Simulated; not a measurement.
# CrCs2F6, PBE +U: a self-consistent calculation at fixed positions

Program: an electronic-structure code (development build), plane waves with its own PAW datasets. The cell is a known structure type with other elements put in, at an estimated volume. It was generated, and needn't be a real material.

## Input

Lengths are in Å, energies in eV and positions fractional. Keys for the starting density, mixing and convergence are left out.

```yaml
crystal:
  lattice:
    - [6.223392, 0.0, 0.0]
    - [-3.111696, 5.38962, 0.0]
    - [0.0, 0.0, 5.01237]
  atoms:
    - { symbol: Cr, position: [0.0, 0.0, 0.0], spin: 3.0 }
    - { symbol: Cs, position: [0.6667, 0.3333, 0.3072] }
    - { symbol: Cs, position: [0.3333, 0.6667, 0.6928] }
    - { symbol: F, position: [0.144, 0.856, 0.2083] }
    - { symbol: F, position: [0.144, 0.288, 0.2083] }
    - { symbol: F, position: [0.712, 0.856, 0.2083] }
    - { symbol: F, position: [0.856, 0.144, 0.7917] }
    - { symbol: F, position: [0.288, 0.144, 0.7917] }
    - { symbol: F, position: [0.856, 0.712, 0.7917] }
kpoints:
  mp_grid: { grid: [4, 4, 4], shift: [0.0, 0.0, 0.5] }
magnetization:
  spin_polarized: true
scf:
  occupations: { method: fermi_dirac }
hamiltonian:
  pseudopotentials: { kind: paw }
  xc: pbe
  hubbard: { sites: [{ species: Cr, l: d, u_eff: 5.05 }], projectors: atomic }
basis:
  ecutwfc: 420
```

## Result

- Free energy: -19572.8952 eV per cell, -2174.7661 eV per atom (its zero depends on the PAW datasets)
- Energy extrapolated to zero smearing: -19572.8930 eV per cell
- Valence electrons: 74
- k-points at the start of the run: 20
- Spin: collinear
- Total spin moment of the cell: about 2.0 μB

Electrons near each atom are the smooth valence density's integral over a sphere (radii in Å: Cr 1.40, Cs 1.40, F 0.96). The spheres may overlap, only waves up to 11 Å⁻¹ are summed, and the values aren't ionic charges. The spin moments are the program's own, from other spheres that don't overlap.

| Atom | Electrons | Spin moment, μB |
|---|---|---|
| Cr 1 | 14.62 | 1.77 |
| Cs 2 | 6.69 | 0.00 |
| Cs 3 | 6.69 | 0.00 |
| F 4 | 6.69 | -0.03 |
| F 5 | 6.69 | -0.03 |
| F 6 | 6.69 | -0.03 |
| F 7 | 6.69 | -0.03 |
| F 8 | 6.69 | -0.03 |
| F 9 | 6.69 | -0.03 |

Eigenvalues of the Hubbard occupation matrices (spin up; spin down):

- Cr 1 3d: 0.43 0.53 0.53 0.98 0.98; 0.21 0.21 0.25 0.45 0.45

Long-wave Fourier components of the smooth valence density, as the integral over the cell of the density times exp(-iG·r), in electrons:

| h k l | d, Å | Re | Im |
|---|---|---|---|
| 0 1 0 | 5.390 | 18.8 | 0.00 |
| 1 0 0 | 5.390 | 18.8 | 0.00 |
| 1 -1 0 | 5.390 | 18.8 | 0.00 |
| 0 0 1 | 5.012 | 17.5 | 0.00 |
| 0 1 1 | 3.670 | 14.8 | 0.00 |
| 0 1 -1 | 3.670 | 14.5 | 0.00 |
| 1 0 1 | 3.670 | 14.5 | 0.00 |
| 1 0 -1 | 3.670 | 14.8 | 0.00 |
| 1 -1 1 | 3.670 | 14.8 | 0.00 |
| 1 -1 -1 | 3.670 | 14.5 | 0.00 |
| 1 1 0 | 3.112 | 6.47 | 0.00 |
| 1 -2 0 | 3.112 | 6.48 | 0.00 |
| 2 -1 0 | 3.112 | 6.48 | 0.00 |
| 0 2 0 | 2.695 | -7.97 | 0.00 |

This state isn't known to be the ground state.
